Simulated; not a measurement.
# CuLuO2, PBE: a self-consistent calculation at fixed positions

Program: an electronic-structure code (development build), plane waves with its own PAW datasets. The cell is a known structure type with other elements put in, then strained and with its atoms displaced. It was generated, and needn't be a real material.

## Input

Lengths are in Å, energies in eV and positions fractional. Keys for the starting density, mixing and convergence are left out.

```yaml
crystal:
  lattice:
    - [1.688142, 3.004745, 0.011787]
    - [-1.888795, 3.120593, 0.121532]
    - [-0.103829, -1.922046, 5.689375]
  atoms:
    - { symbol: Cu, position: [0.994277, 0.009201, 0.002692] }
    - { symbol: Lu, position: [0.500303, 0.492958, 0.489767] }
    - { symbol: O, position: [0.112406, 0.107481, 0.323888] }
    - { symbol: O, position: [0.901209, 0.889132, 0.671225] }
kpoints:
  mp_grid: { grid: [6, 6, 3], shift: [0.5, 0.0, 0.5] }
magnetization:
  spin_polarized: true
  magnetic_field: -6.94
scf:
  occupations: { method: fermi_dirac, width: 0.0128 }
hamiltonian:
  pseudopotentials: { kind: paw }
  xc: pbe
basis:
  ecutwfc: 420
```

## Result

- Free energy: -22496.6994 eV per cell, -5624.1748 eV per atom (its zero depends on the PAW datasets)
- Energy extrapolated to zero smearing: -22496.6994 eV per cell
- Valence electrons: 56
- k-points at the start of the run: 54
- Spin: collinear, with every site's spin moment under 0.01 μB

Electrons near each atom are the smooth valence density's integral over a sphere (radii in Å: Cu 1.40, Lu 1.40, O 0.95). The spheres may overlap, only waves up to 11 Å⁻¹ are summed, and the values aren't ionic charges.

| Atom | Electrons |
|---|---|
| Cu 1 | 18.82 |
| Lu 2 | 22.99 |
| O 3 | 5.74 |
| O 4 | 5.70 |

Long-wave Fourier components of the smooth valence density, as its integral over the cell times exp(-iG·r), in electrons:

| h k l | d, Å | Re | Im |
|---|---|---|---|
| 0 0 1 | 5.722 | -9.66 | -1.77 |
| 0 1 0 | 3.157 | 4.43 | -1.56 |
| 1 1 -1 | 2.988 | 4.24 | -0.02 |
| 1 0 0 | 2.940 | 4.41 | 0.24 |
| 1 1 0 | 2.916 | 33.2 | 0.34 |
| 0 1 -1 | 2.905 | 33.0 | -0.93 |
| 0 0 2 | 2.861 | 25.9 | 1.51 |
| 1 0 -1 | 2.858 | 32.4 | -0.45 |
| 0 1 1 | 2.642 | 21.8 | 0.50 |
| 1 1 -2 | 2.444 | 21.0 | -0.69 |
| 1 0 1 | 2.425 | 21.0 | 1.37 |
| 1 1 1 | 2.329 | -8.84 | -1.93 |
| 1 0 -2 | 2.293 | -8.52 | 3.27 |
| 0 1 -2 | 2.249 | -8.44 | 1.04 |

This state isn't known to be the ground state.
